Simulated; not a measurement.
# Si2CeCo2, a composed functional: a self-consistent calculation at fixed positions

Program: an electronic-structure code (development build), plane waves with its own PAW datasets. The cell matches entry 1540263 of the Crystallography Open Database, at 1.033 times its volume per atom.

## Input

Lengths are in Å, energies in eV and positions fractional. Keys for the starting density, mixing and convergence are left out.

```yaml
crystal:
  lattice:
    - [-2.0013215, 2.0013215, 4.94265763]
    - [2.0013215, -2.0013215, 4.94265763]
    - [2.0013215, 2.0013215, -4.94265763]
  atoms:
    - { symbol: Si, position: [0.377, 0.377, 0.0] }
    - { symbol: Si, position: [0.623, 0.623, 0.0] }
    - { symbol: Ce, position: [0.0, 0.0, 0.0], spin: 1.0 }
    - { symbol: Co, position: [0.75, 0.25, 0.5], spin: 3.0 }
    - { symbol: Co, position: [0.25, 0.75, 0.5], spin: 3.0 }
kpoints:
  mp_grid: { grid: [5, 5, 6], shift: [0, 0, 0] }
magnetization:
  spin_polarized: true
scf:
  occupations: { method: gaussian, width: 0.0793 }
hamiltonian:
  pseudopotentials: { kind: paw }
  xc:
    exchange: pbe
    correlation: pbe
    exx: [{ coeff: 0.344, omega: 1.003 }, { coeff: 0.074 }]
basis:
  ecutwfc: 420
```

## Result

- Free energy: -18103.6980 eV per cell, -3620.7396 eV per atom (its zero depends on the PAW datasets)
- Energy extrapolated to zero smearing: -18103.6972 eV per cell
- Valence electrons: 54
- k-points at the start of the run: 48
- Spin: collinear
- Total spin moment of the cell: about 0.9 μB

Electrons near each atom are the smooth valence density's integral over a sphere (radii in Å: Si 1.40, Ce 1.40, Co 1.39). The spheres may overlap, only waves up to 11 Å⁻¹ are summed, and the values aren't ionic charges. The spin moments are the program's own, from other spheres that don't overlap.

| Atom | Electrons | Spin moment, μB |
|---|---|---|
| Si 1 | 3.71 | 0.00 |
| Si 2 | 3.71 | 0.00 |
| Ce 3 | 9.40 | 0.90 |
| Co 4 | 16.78 | -1.73 |
| Co 5 | 16.78 | 1.71 |

Long-wave Fourier components of the smooth valence density, as its integral over the cell times exp(-iG·r), in electrons:

| h k l | d, Å | Re | Im |
|---|---|---|---|
| 1 1 -1 | 4.943 | -21.8 | 0.00 |
| 0 1 0 | 3.710 | 3.70 | 0.00 |
| 0 1 -1 | 3.710 | 3.71 | 0.00 |
| 1 0 0 | 3.710 | 3.70 | 0.00 |
| 1 0 -1 | 3.710 | 3.71 | 0.00 |
| 0 0 1 | 2.830 | -18.6 | 0.00 |
| 1 -1 0 | 2.830 | -18.6 | 0.00 |
| 1 2 -2 | 2.544 | 4.06 | 0.00 |
| 1 2 -1 | 2.544 | 4.04 | 0.00 |
| 2 1 -2 | 2.544 | 4.05 | 0.00 |
| 2 1 -1 | 2.544 | 4.06 | 0.00 |
| 2 2 -2 | 2.471 | 24.3 | 0.00 |
| 0 2 -1 | 2.456 | 25.3 | 0.00 |
| 1 1 0 | 2.456 | 25.3 | 0.00 |

This state isn't known to be the ground state. An open f shell has many self-consistent states, and a run often ends in a higher one.
